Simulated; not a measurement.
# SiGa4O8, a composed functional: a self-consistent calculation at fixed positions

Program: an electronic-structure code (development build), plane waves with its own PAW datasets. The cell is a slab in vacuum. It was generated, and needn't be a real material.

## Input

Lengths are in Å, energies in eV and positions fractional. Keys for the starting density, mixing and convergence are left out.

```yaml
crystal:
  lattice:
    - [7.673546, 0.0, 0.0]
    - [-0.680831, -6.044785, 0.0]
    - [0.0, 0.0, 13.508836]
  atoms:
    - { symbol: Si, position: [0.044141, 0.945954, 0.124346] }
    - { symbol: Ga, position: [0.661178, 0.120349, 0.083975] }
    - { symbol: Ga, position: [0.403835, 0.773297, 0.182225] }
    - { symbol: Ga, position: [0.721142, 0.646821, 0.019308] }
    - { symbol: Ga, position: [0.302847, 0.34976, 0.02967] }
    - { symbol: O, position: [0.839927, 0.037182, 0.155766] }
    - { symbol: O, position: [0.244037, 0.845737, 0.087044] }
    - { symbol: O, position: [0.54818, 0.813287, 0.05436] }
    - { symbol: O, position: [0.515651, 0.086587, 0.207731] }
    - { symbol: O, position: [0.920746, 0.793683, 0.010953] }
    - { symbol: O, position: [0.07911, 0.172785, 0.036156] }
    - { symbol: O, position: [0.722225, 0.433503, 0.096615] }
    - { symbol: O, position: [0.337275, 0.45421, 0.143051] }
kpoints:
  mp_grid: { grid: [3, 3, 1], shift: [0.5, 0.0, 0.0] }
magnetization:
  spin_polarized: false
scf:
  occupations: { method: gaussian, width: 0.0177 }
  lower_state_search: "off"
hamiltonian:
  pseudopotentials: { kind: paw }
  xc: { exchange: r2scan, correlation: pbe }
basis:
  ecutwfc: 500
```

## Result

- Free energy: -20336.5814 eV per cell, -1564.3524 eV per atom (its zero depends on the PAW datasets)
- Energy extrapolated to zero smearing: -20336.5814 eV per cell
- Valence electrons: 104
- k-points at the start of the run: 5
- Spin: not polarised

Electrons near each atom are the smooth valence density's integral over a sphere (radii in Å: Si 1.40, Ga 1.40, O 0.95). The spheres may overlap, only waves up to 11 Å⁻¹ are summed, and the values aren't ionic charges.

| Atom | Electrons |
|---|---|
| Si 1 | 4.43 |
| Ga 2 | 12.66 |
| Ga 3 | 12.31 |
| Ga 4 | 13.88 |
| Ga 5 | 12.62 |
| O 6 | 5.75 |
| O 7 | 5.69 |
| O 8 | 5.74 |
| O 9 | 5.52 |
| O 10 | 5.78 |
| O 11 | 5.64 |
| O 12 | 5.76 |
| O 13 | 5.72 |

Long-wave Fourier components of the smooth valence density, as its integral over the cell times exp(-iG·r), in electrons:

| h k l | d, Å | Re | Im |
|---|---|---|---|
| 0 0 1 | 13.509 | 79.6 | -50.0 |
| 1 0 0 | 7.625 | -20.9 | 5.30 |
| 0 0 2 | 6.754 | 32.0 | -60.5 |
| 1 0 1 | 6.641 | -11.3 | 24.2 |
| 1 0 -1 | 6.641 | -9.52 | -10.3 |
| 0 1 0 | 6.045 | 8.37 | 6.22 |
| 0 1 1 | 5.518 | 4.56 | -6.40 |
| 0 1 -1 | 5.518 | -0.94 | 13.9 |
| 1 0 2 | 5.056 | 9.37 | 24.8 |
| 1 0 -2 | 5.056 | 5.23 | -6.70 |
| 1 -1 0 | 5.018 | 6.97 | 10.2 |
| 1 -1 1 | 4.704 | 24.0 | 14.3 |
| 1 -1 -1 | 4.704 | 3.82 | -5.15 |
| 0 1 2 | 4.504 | -8.25 | -8.96 |

This state isn't known to be the ground state.
